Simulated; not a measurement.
# Mn2SnO3, a composed functional: a self-consistent calculation at fixed positions

Program: an electronic-structure code (development build), plane waves with its own PAW datasets. The cell is a crystal's, with a point defect. It was generated, and needn't be a real material.

## Input

Lengths are in Å, energies in eV and positions fractional. Keys for the starting density, mixing and convergence are left out.

```yaml
crystal:
  lattice:
    - [2.72719, 4.639867, 0.044905]
    - [-2.70303, 4.625918, 0.054768]
    - [-0.006632, 0.038696, 3.652124]
  atoms:
    - { symbol: Mn, position: [0.329065, 0.326505, 0.506468], spin: 4.5 }
    - { symbol: Mn, position: [0.672139, 0.658431, 0.494082], spin: 4.5 }
    - { symbol: Sn, position: [0.989414, 0.000715, 0.998921] }
    - { symbol: O, position: [0.488911, 0.503612, 0.988077] }
    - { symbol: O, position: [0.49285, 0.987678, 0.016021] }
    - { symbol: O, position: [0.995316, 0.498097, 0.004187] }
kpoints:
  mp_grid: { grid: [2, 2, 3], shift: [0, 0, 0] }
magnetization:
  spin_polarized: true
scf:
  occupations: { method: gaussian, width: 0.0112 }
  lower_state_search: full
hamiltonian:
  pseudopotentials: { kind: paw }
  xc:
    exchange: pbe
    correlation: pbe
    exx: { coeff: 0.286, omega: 0.188 }
total_charge: -1
basis:
  ecutwfc: 420
```

## Result

The hybrid ran on the mesh above. Its free energy and density were then corrected to a 4×4×5 mesh, by adding the change that a PBE run showed between the two meshes.

- Free energy: -15514.6511 eV per cell, -2585.7752 eV per atom (its zero depends on the PAW datasets)
- Valence electrons: 63
- Spin: collinear
- Total spin moment of the cell: about 9.5 μB

Electrons near each atom are the smooth valence density's integral over a sphere (radii in Å: Mn 1.40, Sn 1.40, O 0.95). The spheres may overlap, only waves up to 11 Å⁻¹ are summed, and the values aren't ionic charges. The spin moments are the program's own, from other spheres that don't overlap.

| Atom | Electrons | Spin moment, μB |
|---|---|---|
| Mn 1 | 13.74 | 4.38 |
| Mn 2 | 13.78 | 4.33 |
| Sn 3 | 12.00 | -0.17 |
| O 4 | 5.60 | 0.08 |
| O 5 | 5.60 | 0.07 |
| O 6 | 5.61 | 0.07 |

Long-wave Fourier components of the smooth valence density, as its integral over the cell times exp(-iG·r), in electrons:

| h k l | d, Å | Re | Im |
|---|---|---|---|
| 1 0 0 | 4.695 | -6.53 | 0.30 |
| 0 1 0 | 4.674 | -7.27 | -0.17 |
| 1 1 0 | 4.632 | -7.69 | -0.53 |
| 0 0 1 | 3.651 | 1.95 | -0.17 |
| 1 1 1 | 2.898 | 13.1 | 1.35 |
| 0 1 1 | 2.897 | 14.1 | 0.22 |
| 1 0 1 | 2.893 | 13.6 | 0.12 |
| 1 0 -1 | 2.872 | 12.1 | 0.06 |
| 0 1 -1 | 2.858 | 12.6 | 1.42 |
| 1 1 -1 | 2.838 | 14.4 | -0.48 |
| 1 -1 0 | 2.715 | 22.7 | -0.01 |
| 2 1 0 | 2.690 | 22.5 | 1.63 |
| 1 2 0 | 2.678 | 22.5 | 1.47 |
| 2 0 0 | 2.348 | 7.68 | 1.99 |

This state isn't known to be the ground state.
